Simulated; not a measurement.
# F4Sn, a composed functional: a self-consistent calculation at fixed positions

Program: an electronic-structure code (development build), plane waves with its own PAW datasets. The cell is a known structure type with other elements put in, at an estimated volume, with no exact symmetry. It was generated, and needn't be a real material.

## Input

Lengths are in Å, energies in eV and positions fractional. Keys for the starting density, mixing and convergence are left out.

```yaml
crystal:
  lattice:
    - [-2.96670637, 2.89576366, 2.98285702]
    - [2.89011787, -2.89192143, 2.90242729]
    - [2.99933724, 2.9245533, -2.97901478]
  atoms:
    - { symbol: F, position: [0.339789, 0.331685, 0.353276] }
    - { symbol: F, position: [0.645135, 0.007701, 0.984644] }
    - { symbol: F, position: [0.97745, 0.992864, 0.630885] }
    - { symbol: F, position: [0.009968, 0.644907, 0.996098] }
    - { symbol: Sn, position: [0.995353, 0.996549, 0.985206] }
kpoints:
  mp_grid: { grid: [4, 5, 4], shift: [0.0, 0.5, 0.0] }
magnetization:
  spin_polarized: false
scf:
  occupations: { method: fermi_dirac }
  lower_state_search: "off"
hamiltonian:
  pseudopotentials: { kind: paw }
  xc: { exchange: r2scan, correlation: pbe }
basis:
  ecutwfc: 500
```

## Result

- Free energy: -9277.3209 eV per cell, -1855.4642 eV per atom (its zero depends on the PAW datasets)
- Energy extrapolated to zero smearing: -9277.3209 eV per cell
- Valence electrons: 42
- k-points at the start of the run: 42
- Spin: not polarised

Electrons near each atom are the smooth valence density's integral over a sphere (radii in Å: F 0.96, Sn 1.40). The spheres may overlap, only waves up to 11 Å⁻¹ are summed, and the values aren't ionic charges.

| Atom | Electrons |
|---|---|
| F 1 | 6.85 |
| F 2 | 6.82 |
| F 3 | 6.83 |
| F 4 | 6.82 |
| Sn 5 | 13.82 |

Long-wave Fourier components of the smooth valence density, as its integral over the cell times exp(-iG·r), in electrons:

| h k l | d, Å | Re | Im |
|---|---|---|---|
| 1 0 -1 | 4.217 | 15.4 | -0.48 |
| 0 0 1 | 4.162 | 14.2 | 1.26 |
| 1 0 0 | 4.141 | 15.0 | 0.44 |
| 0 1 -1 | 4.135 | 14.3 | -0.48 |
| 1 -1 0 | 4.116 | 14.0 | 0.43 |
| 0 1 0 | 4.109 | 15.3 | -0.32 |
| 1 -1 -1 | 2.944 | -5.29 | -0.03 |
| 1 1 -1 | 2.942 | -2.82 | -0.57 |
| 1 -1 1 | 2.910 | -7.11 | -0.15 |
| 1 0 -2 | 2.428 | 5.02 | 11.1 |
| 1 1 -2 | 2.422 | 5.67 | 13.4 |
| 2 0 -1 | 2.416 | 5.44 | -14.1 |
| 2 -1 -1 | 2.411 | 4.23 | -12.4 |
| 0 1 -2 | 2.403 | 4.53 | 9.95 |

This state isn't known to be the ground state.
